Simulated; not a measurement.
# Na2Sb2V2, a composed functional: a self-consistent calculation at fixed positions

Program: an electronic-structure code (development build), plane waves with its own PAW datasets. The cell is a known structure type with other elements put in, at an estimated volume. It was generated, and needn't be a real material.

## Input

Lengths are in Å, energies in eV and positions fractional. Keys for the starting density, mixing and convergence are left out.

```yaml
crystal:
  lattice:
    - [4.289267, 0.0, 0.0]
    - [0.0, 4.289267, 0.0]
    - [0.0, 0.0, 7.52498]
  atoms:
    - { symbol: Na, position: [0.0, 0.5, 0.656] }
    - { symbol: Na, position: [0.5, 0.0, 0.344] }
    - { symbol: Sb, position: [0.0, 0.5, 0.196] }
    - { symbol: Sb, position: [0.5, 0.0, 0.804] }
    - { symbol: V, position: [0.0, 0.0, 0.0] }
    - { symbol: V, position: [0.5, 0.5, 0.0] }
kpoints:
  mp_grid: { grid: [3, 3, 1], shift: [0, 0, 0] }
magnetization:
  spin_polarized: false
scf:
  occupations: { method: fermi_dirac, width: 0.1283 }
hamiltonian:
  pseudopotentials: { kind: paw }
  xc:
    exchange: pbe
    correlation: pbe
    exx: { coeff: 0.384, omega: 0.126 }
basis:
  ecutwfc: 420
```

## Result

The hybrid ran on the mesh above. Its free energy and density were then corrected to a 4×4×3 mesh, by adding the change that a PBE run showed between the two meshes.

- Free energy: -21776.6619 eV per cell, -3629.4437 eV per atom (its zero depends on the PAW datasets)
- Valence electrons: 74
- k-points at the start of the run: 3
- Spin: not polarised

Electrons near each atom are the smooth valence density's integral over a sphere (radii in Å: Na 1.40, Sb 1.40, V 1.40). The spheres may overlap, only waves up to 11 Å⁻¹ are summed, and the values aren't ionic charges.

| Atom | Electrons |
|---|---|
| Na 1 | 8.27 |
| Na 2 | 8.27 |
| Sb 3 | 13.43 |
| Sb 4 | 13.43 |
| V 5 | 12.21 |
| V 6 | 12.21 |

Long-wave Fourier components of the smooth valence density, as its integral over the cell times exp(-iG·r), in electrons:

| h k l | d, Å | Re | Im |
|---|---|---|---|
| 0 0 1 | 7.525 | 23.7 | 0.00 |
| 0 0 2 | 3.763 | -2.87 | 0.00 |
| 0 1 1 | 3.726 | 0.00 | 7.82 |
| 0 1 -1 | 3.726 | 0.00 | -7.82 |
| 1 0 1 | 3.726 | 0.00 | -7.82 |
| 1 0 -1 | 3.726 | 0.00 | 7.82 |
| 1 1 0 | 3.033 | -14.5 | 0.00 |
| 1 -1 0 | 3.033 | -14.5 | 0.00 |
| 0 1 2 | 2.829 | 0.00 | 22.7 |
| 0 1 -2 | 2.829 | 0.00 | -22.7 |
| 1 0 2 | 2.829 | 0.00 | -22.7 |
| 1 0 -2 | 2.829 | 0.00 | 22.7 |
| 1 1 1 | 2.813 | 17.5 | 0.00 |
| 1 1 -1 | 2.813 | 17.5 | 0.00 |

This state isn't known to be the ground state.
